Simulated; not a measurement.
# NaNbO6LaAl, a composed functional: a self-consistent calculation at fixed positions

Program: an electronic-structure code (development build), plane waves with its own PAW datasets. The cell is a stack of two films. It was generated, and needn't be a real material.

## Input

Lengths are in Å, energies in eV and positions fractional. Keys for the starting density, mixing and convergence are left out.

```yaml
crystal:
  lattice:
    - [3.853038, 0.004713, 0.000861]
    - [-0.006666, -5.455499, -0.00054]
    - [0.00137, 0.000607, 6.194513]
  atoms:
    - { symbol: Na, position: [0.759415, 0.798432, 0.364273] }
    - { symbol: Nb, position: [0.288063, 0.320696, 0.424802] }
    - { symbol: O, position: [0.841894, 0.368509, 0.326702] }
    - { symbol: O, position: [0.324565, 0.067405, 0.100041] }
    - { symbol: O, position: [0.344583, 0.639739, 0.134372] }
    - { symbol: La, position: [0.934035, 0.323045, 0.857471] }
    - { symbol: Al, position: [0.464651, 0.74944, 0.850626] }
    - { symbol: O, position: [0.509691, 0.44435, 0.675077] }
    - { symbol: O, position: [0.472365, 0.917268, 0.610178] }
    - { symbol: O, position: [0.944593, 0.764213, 0.799032] }
kpoints:
  mp_grid: { grid: [5, 4, 3], shift: [0.0, 0.0, 0.5] }
magnetization:
  spin_polarized: true
scf:
  occupations: { method: gaussian, width: 0.1737 }
hamiltonian:
  pseudopotentials: { kind: paw }
  xc: { exchange: r2scan, correlation: pbe }
basis:
  ecutwfc: 500
```

## Result

- Free energy: -16273.1317 eV per cell, -1627.3132 eV per atom (its zero depends on the PAW datasets)
- Energy extrapolated to zero smearing: -16273.1198 eV per cell
- Valence electrons: 72
- k-points at the start of the run: 31
- Spin: collinear
- Total spin moment of the cell: about 0.0 μB

Electrons near each atom are the smooth valence density's integral over a sphere (radii in Å: Na 1.40, Nb 1.40, O 0.95, La 1.40, Al 1.40). The spheres may overlap, only waves up to 11 Å⁻¹ are summed, and the values aren't ionic charges. The spin moments are the program's own, from other spheres that don't overlap.

| Atom | Electrons | Spin moment, μB |
|---|---|---|
| Na 1 | 8.58 | 0.00 |
| Nb 2 | 11.56 | 0.24 |
| O 3 | 5.77 | -0.02 |
| O 4 | 5.51 | -0.33 |
| O 5 | 5.60 | -0.23 |
| La 6 | 8.32 | 0.02 |
| Al 7 | 3.56 | 0.00 |
| O 8 | 5.95 | 0.01 |
| O 9 | 5.71 | -0.06 |
| O 10 | 5.75 | -0.03 |

Long-wave Fourier components of the smooth valence density, as its integral over the cell times exp(-iG·r), in electrons:

| h k l | d, Å | Re | Im |
|---|---|---|---|
| 0 0 1 | 6.194 | -7.97 | -1.50 |
| 0 1 0 | 5.455 | -7.35 | -2.15 |
| 0 1 -1 | 4.095 | 3.77 | 2.81 |
| 0 1 1 | 4.094 | 0.60 | 2.36 |
| 1 0 0 | 3.853 | -4.97 | -2.04 |
| 1 0 1 | 3.272 | 3.57 | -2.82 |
| 1 0 -1 | 3.271 | 8.64 | -5.51 |
| 1 -1 0 | 3.151 | 5.77 | 0.83 |
| 1 1 0 | 3.144 | -10.2 | -2.08 |
| 0 0 2 | 3.097 | -5.49 | 5.82 |
| 1 -1 1 | 2.809 | -4.13 | -4.73 |
| 1 -1 -1 | 2.808 | -12.3 | -0.29 |
| 1 1 1 | 2.804 | 6.39 | 0.60 |
| 1 1 -1 | 2.803 | 10.0 | -9.31 |

This state isn't known to be the ground state.
